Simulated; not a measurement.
# Hg4Se4, RPBE: a self-consistent calculation at fixed positions

Program: an electronic-structure code (development build), plane waves with its own PAW datasets. The cell is strained, with displaced atoms. It was generated, and needn't be a real material.

## Input

Lengths are in Å, energies in eV and positions fractional. Keys for the starting density, mixing and convergence are left out.

```yaml
crystal:
  lattice:
    - [-3.110855, 5.977443, 3.072357]
    - [2.755556, -3.220352, 6.252675]
    - [2.999441, 3.039259, -0.212489]
  atoms:
    - { symbol: Hg, position: [0.026844, 0.981067, 0.986733] }
    - { symbol: Hg, position: [0.001454, 0.498211, 0.518835] }
    - { symbol: Hg, position: [0.503418, 0.742475, 0.749611] }
    - { symbol: Hg, position: [0.477822, 0.25325, 0.234657] }
    - { symbol: Se, position: [0.11233, 0.173775, 0.447464] }
    - { symbol: Se, position: [0.115615, 0.688685, 0.975442] }
    - { symbol: Se, position: [0.606374, 0.944415, 0.246478] }
    - { symbol: Se, position: [0.627449, 0.454399, 0.663797] }
kpoints:
  mp_grid: { grid: [3, 3, 5], shift: [0.0, 0.5, 0.5] }
magnetization:
  spin_polarized: false
scf:
  occupations: { method: fermi_dirac }
  lower_state_search: "off"
hamiltonian:
  pseudopotentials: { kind: paw }
  xc: rpbe
basis:
  ecutwfc: 420
```

## Result

- Free energy: -77213.4004 eV per cell, -9651.6750 eV per atom (its zero depends on the PAW datasets)
- Energy extrapolated to zero smearing: -77213.3978 eV per cell
- Valence electrons: 144
- k-points at the start of the run: 23
- Spin: not polarised

Electrons near each atom are the smooth valence density's integral over a sphere (radii in Å: Hg 1.40, Se 1.40). The spheres may overlap, only waves up to 11 Å⁻¹ are summed, and the values aren't ionic charges.

| Atom | Electrons |
|---|---|
| Hg 1 | 18.69 |
| Hg 2 | 18.62 |
| Hg 3 | 18.67 |
| Hg 4 | 18.59 |
| Se 5 | 15.09 |
| Se 6 | 15.17 |
| Se 7 | 14.99 |
| Se 8 | 15.10 |

Long-wave Fourier components of the smooth valence density, as its integral over the cell times exp(-iG·r), in electrons:

| h k l | d, Å | Re | Im |
|---|---|---|---|
| 0 1 0 | 7.454 | -0.36 | 3.44 |
| 1 0 0 | 7.088 | 0.25 | -4.92 |
| 1 -1 0 | 5.526 | 2.73 | -5.72 |
| 1 1 0 | 4.819 | -1.16 | -3.80 |
| 0 0 1 | 4.125 | -4.31 | -0.92 |
| 1 0 1 | 4.027 | -0.48 | -4.09 |
| 1 -1 1 | 3.748 | -2.55 | -5.64 |
| 0 2 0 | 3.727 | 3.51 | -1.07 |
| 0 1 -1 | 3.689 | 52.0 | 48.8 |
| 2 0 0 | 3.544 | 60.7 | -49.0 |
| 0 1 1 | 3.534 | -1.97 | -1.17 |
| 1 -2 0 | 3.501 | 49.9 | 42.0 |
| 2 -1 0 | 3.384 | -4.56 | -7.25 |
| 1 1 1 | 3.369 | 58.1 | 48.0 |

This state isn't known to be the ground state.
